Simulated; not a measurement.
# Li2SnCd, a composed functional: a self-consistent calculation at fixed positions

Program: an electronic-structure code (development build), plane waves with its own PAW datasets. The cell is a known structure type with other elements put in, at an estimated volume. It was generated, and needn't be a real material.

## Input

Lengths are in Å, energies in eV and positions fractional. Keys for the starting density, mixing and convergence are left out.

```yaml
crystal:
  lattice:
    - [0.0, 3.525559, 3.525559]
    - [3.525559, 0.0, 3.525559]
    - [3.525559, 3.525559, 0.0]
  atoms:
    - { symbol: Li, position: [0.25, 0.25, 0.25] }
    - { symbol: Li, position: [0.75, 0.75, 0.75] }
    - { symbol: Sn, position: [0.0, 0.0, 0.0] }
    - { symbol: Cd, position: [0.5, 0.5, 0.5] }
kpoints:
  mp_grid: { grid: [5, 5, 5], shift: [0.0, 0.0, 0.0] }
magnetization:
  spin_polarized: false
scf:
  occupations: { method: fermi_dirac, width: 0.1152 }
  lower_state_search: "off"
hamiltonian:
  pseudopotentials: { kind: paw }
  xc: { exchange: { pbe: 0.73, rpbe: 0.27 }, correlation: pbe }
basis:
  ecutwfc: 420
```

## Result

- Free energy: -14694.1450 eV per cell, -3673.5362 eV per atom (its zero depends on the PAW datasets)
- Energy extrapolated to zero smearing: -14694.1040 eV per cell
- Valence electrons: 40
- k-points at the start of the run: 10
- Spin: not polarised

Electrons near each atom are the smooth valence density's integral over a sphere (radii in Å: Li 1.40, Sn 1.40, Cd 1.40). The spheres may overlap, only waves up to 11 Å⁻¹ are summed, and the values aren't ionic charges.

| Atom | Electrons |
|---|---|
| Li 1 | 2.58 |
| Li 2 | 2.58 |
| Sn 3 | 12.15 |
| Cd 4 | 18.64 |

Long-wave Fourier components of the smooth valence density, as the integral over the cell of the density times exp(-iG·r), in electrons:

| h k l | d, Å | Re | Im |
|---|---|---|---|
| 0 0 1 | 4.071 | -5.71 | 0.00 |
| 0 1 0 | 4.071 | -5.71 | 0.00 |
| 1 0 0 | 4.071 | -5.71 | 0.00 |
| 1 1 1 | 4.071 | -5.71 | 0.00 |
| 0 1 1 | 3.526 | 20.0 | 0.00 |
| 1 0 1 | 3.526 | 20.0 | 0.00 |
| 1 1 0 | 3.526 | 20.0 | 0.00 |
| 0 1 -1 | 2.493 | 21.7 | 0.00 |
| 1 0 -1 | 2.493 | 21.7 | 0.00 |
| 1 1 2 | 2.493 | 21.7 | 0.00 |
| 1 2 1 | 2.493 | 21.7 | 0.00 |
| 1 -1 0 | 2.493 | 21.7 | 0.00 |
| 2 1 1 | 2.493 | 21.7 | 0.00 |
| 0 2 1 | 2.126 | -4.31 | 0.00 |

This state isn't known to be the ground state.
